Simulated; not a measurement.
# HfTe4Ag2Se2, a composed functional: a self-consistent calculation at fixed positions

Program: an electronic-structure code (development build), plane waves with its own PAW datasets. The cell is disordered. It was generated, and needn't be a real material.

## Input

Lengths are in Å, energies in eV and positions fractional. Keys for the starting density, mixing and convergence are left out.

```yaml
crystal:
  lattice:
    - [6.244991, 1.106162, 0.23869]
    - [0.5839, 7.199052, -0.329227]
    - [0.711381, 0.091194, 6.60789]
  atoms:
    - { symbol: Hf, position: [0.048459, 0.858569, 0.034707] }
    - { symbol: Te, position: [0.493751, 0.909465, 0.23735] }
    - { symbol: Te, position: [0.233062, 0.213693, 0.657462] }
    - { symbol: Te, position: [0.756088, 0.164096, 0.443323] }
    - { symbol: Te, position: [0.153855, 0.291057, 0.142575] }
    - { symbol: Ag, position: [0.849361, 0.626938, 0.457862] }
    - { symbol: Ag, position: [0.749969, 0.53812, 0.935701] }
    - { symbol: Se, position: [0.376866, 0.590363, 0.643108] }
    - { symbol: Se, position: [0.616299, 0.160624, 0.901111] }
kpoints:
  mp_grid: { grid: [3, 3, 3], shift: [0.0, 0.0, 0.5] }
magnetization:
  spin_polarized: false
scf:
  occupations: { method: fermi_dirac, width: 0.0288 }
  lower_state_search: "off"
hamiltonian:
  pseudopotentials: { kind: paw }
  xc: { exchange: r2scan, correlation: pbe }
basis:
  ecutwfc: 500
```

## Result

- Free energy: -69865.3223 eV per cell, -7762.8136 eV per atom (its zero depends on the PAW datasets)
- Energy extrapolated to zero smearing: -69865.3131 eV per cell
- Valence electrons: 160
- k-points at the start of the run: 14
- Spin: not polarised

Electrons near each atom are the smooth valence density's integral over a sphere (radii in Å: Hf 1.40, Te 1.40, Ag 1.40, Se 1.40). The spheres may overlap, only waves up to 11 Å⁻¹ are summed, and the values aren't ionic charges.

| Atom | Electrons |
|---|---|
| Hf 1 | 23.35 |
| Te 2 | 13.93 |
| Te 3 | 13.85 |
| Te 4 | 13.89 |
| Te 5 | 13.91 |
| Ag 6 | 17.78 |
| Ag 7 | 17.79 |
| Se 8 | 14.74 |
| Se 9 | 14.80 |

Long-wave Fourier components of the smooth valence density, as its integral over the cell times exp(-iG·r), in electrons:

| h k l | d, Å | Re | Im |
|---|---|---|---|
| 0 1 0 | 6.985 | 0.00 | -1.75 |
| 0 0 1 | 6.564 | 13.7 | -0.87 |
| 1 0 0 | 6.068 | 6.77 | 11.7 |
| 1 1 0 | 5.307 | -9.57 | 0.33 |
| 0 1 -1 | 4.939 | 4.11 | 23.7 |
| 1 0 1 | 4.848 | 15.3 | -14.7 |
| 0 1 1 | 4.642 | 23.4 | -14.1 |
| 1 1 1 | 4.319 | 3.90 | 17.6 |
| 1 0 -1 | 4.145 | 6.54 | 10.1 |
| 1 -1 0 | 4.089 | 3.56 | -19.4 |
| 1 1 -1 | 3.958 | 16.4 | -13.0 |
| 1 -1 1 | 3.714 | 8.42 | -15.5 |
| 0 2 0 | 3.492 | -10.9 | -22.5 |
| 1 2 0 | 3.433 | 17.6 | 35.2 |

This state isn't known to be the ground state.
